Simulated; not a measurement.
# Cs2Ni2Cl6, BLYP: a self-consistent calculation at fixed positions

Program: an electronic-structure code (development build), plane waves with its own PAW datasets. The cell is strained, with displaced atoms. It was generated, and needn't be a real material.

## Input

Lengths are in Å, energies in eV and positions fractional. Keys for the starting density, mixing and convergence are left out.

```yaml
crystal:
  lattice:
    - [3.526452, 6.123246, -0.148661]
    - [-3.603364, 6.167651, 0.103421]
    - [-0.209233, -0.02168, 5.978842]
  atoms:
    - { symbol: Cs, position: [0.344572, 0.314924, 0.790027] }
    - { symbol: Cs, position: [0.685712, 0.644053, 0.268812] }
    - { symbol: Ni, position: [0.010558, 0.985017, 0.997454] }
    - { symbol: Ni, position: [0.966278, 0.031296, 0.527657] }
    - { symbol: Cl, position: [0.189857, 0.145746, 0.250455] }
    - { symbol: Cl, position: [0.847748, 0.323483, 0.787567] }
    - { symbol: Cl, position: [0.676253, 0.166385, 0.245048] }
    - { symbol: Cl, position: [0.854108, 0.864399, 0.716003] }
    - { symbol: Cl, position: [0.143375, 0.71722, 0.250573] }
    - { symbol: Cl, position: [0.313709, 0.822677, 0.766697] }
kpoints:
  mp_grid: { grid: [3, 3, 3], shift: [0.0, 0.5, 0.5] }
magnetization:
  spin_polarized: false
scf:
  occupations: { method: fermi_dirac }
  lower_state_search: "off"
hamiltonian:
  pseudopotentials: { kind: paw }
  xc: blyp
basis:
  ecutwfc: 420
```

## Result

- Free energy: -29593.3208 eV per cell, -2959.3321 eV per atom (its zero depends on the PAW datasets)
- Energy extrapolated to zero smearing: -29593.1232 eV per cell
- Valence electrons: 96
- k-points at the start of the run: 14
- Spin: not polarised

Electrons near each atom are the smooth valence density's integral over a sphere (radii in Å: Cs 1.40, Ni 1.38, Cl 1.28). The spheres may overlap, only waves up to 11 Å⁻¹ are summed, and the values aren't ionic charges.

| Atom | Electrons |
|---|---|
| Cs 1 | 6.70 |
| Cs 2 | 6.69 |
| Ni 3 | 17.50 |
| Ni 4 | 17.55 |
| Cl 5 | 6.18 |
| Cl 6 | 6.23 |
| Cl 7 | 6.22 |
| Cl 8 | 6.37 |
| Cl 9 | 6.26 |
| Cl 10 | 6.22 |

Long-wave Fourier components of the smooth valence density, as its integral over the cell times exp(-iG·r), in electrons:

| h k l | d, Å | Re | Im |
|---|---|---|---|
| 0 1 0 | 6.193 | 35.4 | -2.16 |
| 1 1 0 | 6.145 | 36.0 | 0.99 |
| 1 0 0 | 6.124 | 34.3 | 2.13 |
| 0 0 1 | 5.968 | 2.01 | 2.53 |
| 0 1 1 | 4.426 | 1.16 | 3.94 |
| 1 0 -1 | 4.419 | -1.01 | -9.31 |
| 1 1 -1 | 4.298 | 2.58 | -4.53 |
| 1 1 1 | 4.264 | -0.47 | 3.37 |
| 0 1 -1 | 4.179 | -2.21 | -1.39 |
| 1 0 1 | 4.143 | 0.42 | -2.75 |
| 1 2 0 | 3.570 | 28.8 | 4.90 |
| 1 -1 0 | 3.558 | 27.0 | -0.50 |
| 2 1 0 | 3.531 | 28.4 | 3.42 |
| 1 -1 -1 | 3.155 | 3.67 | -9.77 |

This state isn't known to be the ground state.
